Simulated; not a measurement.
# Au2P2K3Rb, a composed functional: a self-consistent calculation at fixed positions

Program: an electronic-structure code (development build), plane waves with its own PAW datasets. The cell is a crystal's, with a point defect. It was generated, and needn't be a real material.

## Input

Lengths are in Å, energies in eV and positions fractional. Keys for the starting density, mixing and convergence are left out.

```yaml
crystal:
  lattice:
    - [4.984208, 3.765374, -0.006866]
    - [4.983781, -3.764808, -0.046202]
    - [0.033444, -0.032809, -6.233926]
  atoms:
    - { symbol: Au, position: [0.469807, 0.492534, 0.075147] }
    - { symbol: Au, position: [0.495074, 0.489714, 0.495184] }
    - { symbol: P, position: [0.250893, 0.728642, 0.731901] }
    - { symbol: P, position: [0.762852, 0.2741, 0.260194] }
    - { symbol: K, position: [0.663887, 0.994255, 0.736327] }
    - { symbol: K, position: [0.285086, 0.0323, 0.27594] }
    - { symbol: Rb, position: [0.001167, 0.666119, 0.277746] }
    - { symbol: K, position: [0.037779, 0.304964, 0.754894] }
kpoints:
  mp_grid: { grid: [3, 3, 3], shift: [0.5, 0.0, 0.5] }
magnetization:
  spin_polarized: false
scf:
  occupations: { method: fermi_dirac }
  lower_state_search: "off"
hamiltonian:
  pseudopotentials: { kind: paw }
  xc: { exchange: { rpbe: 0.3, slater: 0.7 }, correlation: pbe }
basis:
  ecutwfc: 420
```

## Result

- Free energy: -34890.6002 eV per cell, -4361.3250 eV per atom (its zero depends on the PAW datasets)
- Energy extrapolated to zero smearing: -34890.5997 eV per cell
- Valence electrons: 84
- k-points at the start of the run: 14
- Spin: not polarised

Electrons near each atom are the smooth valence density's integral over a sphere (radii in Å: Au 1.40, P 1.39, K 1.40, Rb 1.40). The spheres may overlap, only waves up to 11 Å⁻¹ are summed, and the values aren't ionic charges.

| Atom | Electrons |
|---|---|
| Au 1 | 17.95 |
| Au 2 | 18.03 |
| P 3 | 4.39 |
| P 4 | 4.68 |
| K 5 | 7.83 |
| K 6 | 7.84 |
| Rb 7 | 7.50 |
| K 8 | 7.83 |

Long-wave Fourier components of the smooth valence density, as its integral over the cell times exp(-iG·r), in electrons:

| h k l | d, Å | Re | Im |
|---|---|---|---|
| 0 0 1 | 6.233 | -5.46 | -7.67 |
| 1 0 0 | 6.009 | -23.9 | -6.40 |
| 0 1 0 | 6.008 | -25.9 | -3.91 |
| 1 1 0 | 4.984 | 24.5 | 4.23 |
| 0 1 1 | 4.358 | 3.48 | 7.53 |
| 1 0 -1 | 4.330 | 6.74 | -6.74 |
| 1 0 1 | 4.322 | -3.74 | 3.96 |
| 0 1 -1 | 4.294 | -2.47 | -8.86 |
| 1 1 1 | 3.913 | -1.53 | -7.09 |
| 1 1 -1 | 3.872 | -1.00 | 9.19 |
| 1 -1 0 | 3.765 | 15.7 | 2.36 |
| 1 -1 -1 | 3.238 | 18.2 | 10.0 |
| 1 -1 1 | 3.208 | -19.0 | -3.42 |
| 0 0 2 | 3.117 | -4.05 | -6.72 |

This state isn't known to be the ground state.
